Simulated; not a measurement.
# Si2Zr6, LDA: a self-consistent calculation at fixed positions

Program: an electronic-structure code (development build), plane waves with its own PAW datasets. The cell is a known structure type with other elements put in, at an estimated volume. It was generated, and needn't be a real material.

## Input

Lengths are in Å, energies in eV and positions fractional. Keys for the starting density, mixing and convergence are left out.

```yaml
crystal:
  lattice:
    - [5.417377, 0.0, 0.0]
    - [0.0, 5.417377, 0.0]
    - [0.0, 0.0, 5.417377]
  atoms:
    - { symbol: Si, position: [0.0, 0.0, 0.0] }
    - { symbol: Si, position: [0.5, 0.5, 0.5] }
    - { symbol: Zr, position: [0.25, 0.0, 0.5] }
    - { symbol: Zr, position: [0.5, 0.75, 0.0] }
    - { symbol: Zr, position: [0.75, 0.0, 0.5] }
    - { symbol: Zr, position: [0.5, 0.25, 0.0] }
    - { symbol: Zr, position: [0.0, 0.5, 0.75] }
    - { symbol: Zr, position: [0.0, 0.5, 0.25] }
kpoints:
  mp_grid: { grid: [4, 4, 4], shift: [0.5, 0.5, 0.5] }
magnetization:
  spin_polarized: false
scf:
  occupations: { method: cold, width: 0.0775 }
  lower_state_search: "off"
hamiltonian:
  pseudopotentials: { kind: paw }
  xc: lda
basis:
  ecutwfc: 420
```

## Result

- Free energy: -25685.2393 eV per cell, -3210.6549 eV per atom (its zero depends on the PAW datasets)
- Energy extrapolated to zero smearing: -25685.2355 eV per cell
- Valence electrons: 80
- k-points at the start of the run: 4
- Spin: not polarised

Electrons near each atom are the smooth valence density's integral over a sphere (radii in Å: Si 1.40, Zr 1.40). The spheres may overlap, only waves up to 11 Å⁻¹ are summed, and the values aren't ionic charges.

| Atom | Electrons |
|---|---|
| Si 1 | 3.29 |
| Si 2 | 3.29 |
| Zr 3 | 10.24 |
| Zr 4 | 10.24 |
| Zr 5 | 10.24 |
| Zr 6 | 10.24 |
| Zr 7 | 10.24 |
| Zr 8 | 10.24 |

Long-wave Fourier components of the smooth valence density, as the integral over the cell of the density times exp(-iG·r), in electrons:

| h k l | d, Å | Re | Im |
|---|---|---|---|
| 0 1 1 | 3.831 | -11.5 | 0.00 |
| 0 1 -1 | 3.831 | -11.5 | 0.00 |
| 1 0 1 | 3.831 | -11.5 | 0.00 |
| 1 0 -1 | 3.831 | -11.5 | 0.00 |
| 1 1 0 | 3.831 | -11.5 | 0.00 |
| 1 -1 0 | 3.831 | -11.5 | 0.00 |
| 0 0 2 | 2.709 | 12.1 | 0.00 |
| 0 2 0 | 2.709 | 12.1 | 0.00 |
| 2 0 0 | 2.709 | 12.1 | 0.00 |
| 0 1 2 | 2.423 | 17.7 | 0.00 |
| 0 1 -2 | 2.423 | 17.7 | 0.00 |
| 0 2 1 | 2.423 | -17.7 | 0.00 |
| 0 2 -1 | 2.423 | -17.7 | 0.00 |
| 1 0 2 | 2.423 | -17.7 | 0.00 |

This state isn't known to be the ground state.
